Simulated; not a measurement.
# I6Cs2Pt, PBEsol: a self-consistent calculation at fixed positions

Program: an electronic-structure code (development build), plane waves with its own PAW datasets. The cell is strained, with displaced atoms. It was generated, and needn't be a real material.

## Input

Lengths are in Å, energies in eV and positions fractional. Keys for the starting density, mixing and convergence are left out.

```yaml
crystal:
  lattice:
    - [-0.059008, 5.553513, 5.648606]
    - [5.580097, 0.066905, 5.522693]
    - [5.666451, 5.513954, -0.019449]
  atoms:
    - { symbol: I, position: [0.238306, 0.243391, 0.756993] }
    - { symbol: I, position: [0.769614, 0.743936, 0.242214] }
    - { symbol: I, position: [0.751097, 0.243926, 0.25405] }
    - { symbol: I, position: [0.219882, 0.788479, 0.751793] }
    - { symbol: I, position: [0.256359, 0.733371, 0.232566] }
    - { symbol: I, position: [0.774843, 0.233059, 0.75551] }
    - { symbol: Cs, position: [0.254299, 0.243434, 0.246938] }
    - { symbol: Cs, position: [0.761263, 0.750959, 0.739916] }
    - { symbol: Pt, position: [0.990462, 0.014342, 0.995132] }
kpoints:
  mp_grid: { grid: [3, 3, 3], shift: [0.5, 0.5, 0.0] }
magnetization:
  spin_polarized: false
scf:
  occupations: { method: methfessel_paxton, width: 0.02 }
  lower_state_search: "off"
hamiltonian:
  pseudopotentials: { kind: paw }
  xc: pbesol
basis:
  ecutwfc: 420
```

## Result

- Free energy: -68156.2953 eV per cell, -7572.9217 eV per atom (its zero depends on the PAW datasets)
- Energy extrapolated to zero smearing: -68156.2953 eV per cell
- Valence electrons: 138
- k-points at the start of the run: 14
- Spin: not polarised

Electrons near each atom are the smooth valence density's integral over a sphere (radii in Å: I 1.40, Cs 1.40, Pt 1.40). The spheres may overlap, only waves up to 11 Å⁻¹ are summed, and the values aren't ionic charges.

| Atom | Electrons |
|---|---|
| I 1 | 15.08 |
| I 2 | 15.07 |
| I 3 | 15.08 |
| I 4 | 15.09 |
| I 5 | 15.07 |
| I 6 | 15.16 |
| Cs 7 | 6.69 |
| Cs 8 | 6.69 |
| Pt 9 | 17.00 |

Long-wave Fourier components of the smooth valence density, as the integral over the cell of the density times exp(-iG·r), in electrons:

| h k l | d, Å | Re | Im |
|---|---|---|---|
| 1 0 0 | 6.531 | 23.9 | 0.96 |
| 0 0 1 | 6.468 | 19.0 | 0.51 |
| 1 1 1 | 6.442 | 22.1 | 0.14 |
| 0 1 0 | 6.338 | 20.3 | -1.81 |
| 0 1 1 | 5.651 | 31.4 | 7.07 |
| 1 1 0 | 5.593 | 31.4 | -0.59 |
| 1 0 1 | 5.500 | 31.1 | 4.62 |
| 1 0 -1 | 4.028 | -2.15 | -5.84 |
| 2 1 1 | 3.960 | -1.86 | 3.43 |
| 1 1 2 | 3.952 | -1.90 | 0.55 |
| 1 -1 0 | 3.931 | -1.16 | 0.20 |
| 1 2 1 | 3.925 | -2.39 | 4.44 |
| 0 1 -1 | 3.884 | -2.88 | -6.36 |
| 1 -1 -1 | 3.421 | 9.66 | 0.18 |

This state isn't known to be the ground state.
